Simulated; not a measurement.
# Zn13Co, LDA: a self-consistent calculation at fixed positions

Program: an electronic-structure code (development build), plane waves with its own PAW datasets. The cell is strained, with displaced atoms. It was generated, and needn't be a real material.

## Input

Lengths are in Å, energies in eV and positions fractional. Keys for the starting density, mixing and convergence are left out.

```yaml
crystal:
  lattice:
    - [3.591092, 3.691568, 3.919894]
    - [3.586448, -3.686195, 3.919086]
    - [2.923659, 0.001413, -3.915966]
  atoms:
    - { symbol: Zn, position: [0.401265, 0.77745, 0.348965] }
    - { symbol: Zn, position: [0.204611, 0.631484, 0.676366] }
    - { symbol: Zn, position: [0.62417, 0.219603, 0.674851] }
    - { symbol: Zn, position: [0.756673, 0.398713, 0.324777] }
    - { symbol: Co, position: [0.009821, 0.001321, 0.486286] }
    - { symbol: Zn, position: [0.351359, 0.012031, 0.781856] }
    - { symbol: Zn, position: [0.018376, 0.636976, 0.225623] }
    - { symbol: Zn, position: [0.635703, 0.991656, 0.207733] }
    - { symbol: Zn, position: [0.994829, 0.359577, 0.837321] }
    - { symbol: Zn, position: [0.228389, 0.218989, 0.344056] }
    - { symbol: Zn, position: [0.782899, 0.770673, 0.636957] }
    - { symbol: Zn, position: [0.603175, 0.63902, 0.919875] }
    - { symbol: Zn, position: [0.382549, 0.40207, 0.099843] }
    - { symbol: Zn, position: [0.992778, 0.005191, 0.004101] }
kpoints:
  mp_grid: { grid: [3, 3, 4], shift: [0.5, 0.0, 0.0] }
magnetization:
  spin_polarized: false
scf:
  occupations: { method: cold, width: 0.0158 }
  lower_state_search: "off"
hamiltonian:
  pseudopotentials: { kind: paw }
  xc: lda
basis:
  ecutwfc: 420
```

## Result

- Free energy: -47264.3878 eV per cell, -3376.0277 eV per atom (its zero depends on the PAW datasets)
- Energy extrapolated to zero smearing: -47264.3878 eV per cell
- Valence electrons: 173
- k-points at the start of the run: 19
- Spin: not polarised

Electrons near each atom are the smooth valence density's integral over a sphere (radii in Å: Zn 1.40, Co 1.39). The spheres may overlap, only waves up to 11 Å⁻¹ are summed, and the values aren't ionic charges.

| Atom | Electrons |
|---|---|
| Zn 1 | 11.56 |
| Zn 2 | 11.52 |
| Zn 3 | 11.41 |
| Zn 4 | 11.40 |
| Co 5 | 17.02 |
| Zn 6 | 11.60 |
| Zn 7 | 11.64 |
| Zn 8 | 11.57 |
| Zn 9 | 11.51 |
| Zn 10 | 11.53 |
| Zn 11 | 11.60 |
| Zn 12 | 11.64 |
| Zn 13 | 11.67 |
| Zn 14 | 11.58 |

Long-wave Fourier components of the smooth valence density, as its integral over the cell times exp(-iG·r), in electrons:

| h k l | d, Å | Re | Im |
|---|---|---|---|
| 1 0 0 | 6.029 | 8.57 | -1.06 |
| 0 1 0 | 6.022 | 9.79 | 2.83 |
| 1 1 0 | 5.221 | 3.97 | -1.58 |
| 0 0 1 | 4.801 | -8.07 | -3.79 |
| 0 1 -1 | 3.970 | -10.8 | -5.78 |
| 1 0 -1 | 3.969 | -6.86 | -0.37 |
| 1 1 -1 | 3.917 | -12.4 | -0.90 |
| 1 -1 0 | 3.689 | 7.85 | 0.22 |
| 1 0 1 | 3.573 | -11.0 | 1.59 |
| 0 1 1 | 3.570 | -15.2 | -1.68 |
| 1 1 1 | 3.244 | -3.11 | -1.17 |
| 2 1 0 | 3.149 | 10.4 | 4.03 |
| 1 2 0 | 3.146 | 6.07 | -3.56 |
| 2 0 0 | 3.014 | 8.61 | -5.41 |

This state isn't known to be the ground state.
